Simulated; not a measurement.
# Br2F8Rb2, a composed functional: a self-consistent calculation at fixed positions

Program: an electronic-structure code (development build), plane waves with its own PAW datasets. The cell is strained, with displaced atoms. It was generated, and needn't be a real material.

## Input

Lengths are in Å, energies in eV and positions fractional. Keys for the starting density, mixing and convergence are left out.

```yaml
crystal:
  lattice:
    - [-0.200714, 6.430801, 0.040277]
    - [6.31592, -0.200714, -0.036106]
    - [3.090261, 3.078613, -5.797463]
  atoms:
    - { symbol: Br, position: [0.476247, 0.024188, 0.014832] }
    - { symbol: Br, position: [0.012896, 0.515366, 0.000438] }
    - { symbol: F, position: [0.795303, 0.247391, 0.735237] }
    - { symbol: F, position: [0.277708, 0.503271, 0.759388] }
    - { symbol: F, position: [0.504104, 0.989232, 0.756264] }
    - { symbol: F, position: [0.958925, 0.751935, 0.776671] }
    - { symbol: F, position: [0.765165, 0.511696, 0.22102] }
    - { symbol: F, position: [0.222508, 0.753209, 0.205783] }
    - { symbol: F, position: [0.008059, 0.258797, 0.22894] }
    - { symbol: F, position: [0.546839, 0.054827, 0.229291] }
    - { symbol: Rb, position: [0.97559, 0.979492, 0.998179] }
    - { symbol: Rb, position: [0.468698, 0.493292, 0.99103] }
kpoints:
  mp_grid: { grid: [3, 3, 3], shift: [0.5, 0.5, 0.0] }
magnetization:
  spin_polarized: false
scf:
  occupations: { method: methfessel_paxton, width: 0.0108 }
  lower_state_search: "off"
hamiltonian:
  pseudopotentials: { kind: paw }
  xc: { exchange: slater, correlation: lyp }
basis:
  ecutwfc: 420
```

## Result

- Free energy: -17842.6805 eV per cell, -1486.8900 eV per atom (its zero depends on the PAW datasets)
- Energy extrapolated to zero smearing: -17842.6805 eV per cell
- Valence electrons: 88
- k-points at the start of the run: 14
- Spin: not polarised

Electrons near each atom are the smooth valence density's integral over a sphere (radii in Å: Br 1.40, F 0.96, Rb 1.40). The spheres may overlap, only waves up to 11 Å⁻¹ are summed, and the values aren't ionic charges.

| Atom | Electrons |
|---|---|
| Br 1 | 6.75 |
| Br 2 | 7.57 |
| F 3 | 6.57 |
| F 4 | 6.66 |
| F 5 | 6.61 |
| F 6 | 6.66 |
| F 7 | 6.73 |
| F 8 | 6.65 |
| F 9 | 6.72 |
| F 10 | 6.63 |
| Rb 11 | 7.51 |
| Rb 12 | 7.53 |

Long-wave Fourier components of the smooth valence density, as its integral over the cell times exp(-iG·r), in electrons:

| h k l | d, Å | Re | Im |
|---|---|---|---|
| 0 0 1 | 5.799 | 30.0 | 0.57 |
| 1 0 0 | 5.646 | 2.64 | 1.91 |
| 1 0 1 | 5.589 | 1.29 | -3.88 |
| 0 1 1 | 5.566 | -3.10 | 2.72 |
| 0 1 0 | 5.515 | -0.53 | -0.86 |
| 1 -1 0 | 4.647 | -18.8 | 0.92 |
| 1 1 1 | 4.364 | -14.9 | 5.16 |
| 1 -1 -1 | 3.656 | 5.80 | -4.58 |
| 1 -1 1 | 3.598 | -2.20 | 1.63 |
| 1 1 0 | 3.488 | 2.16 | 5.62 |
| 1 1 2 | 3.486 | -0.31 | -1.22 |
| 1 0 -1 | 3.330 | 0.87 | -0.60 |
| 0 1 2 | 3.312 | -1.78 | 1.56 |
| 1 0 2 | 3.295 | -0.93 | -3.74 |

This state isn't known to be the ground state.
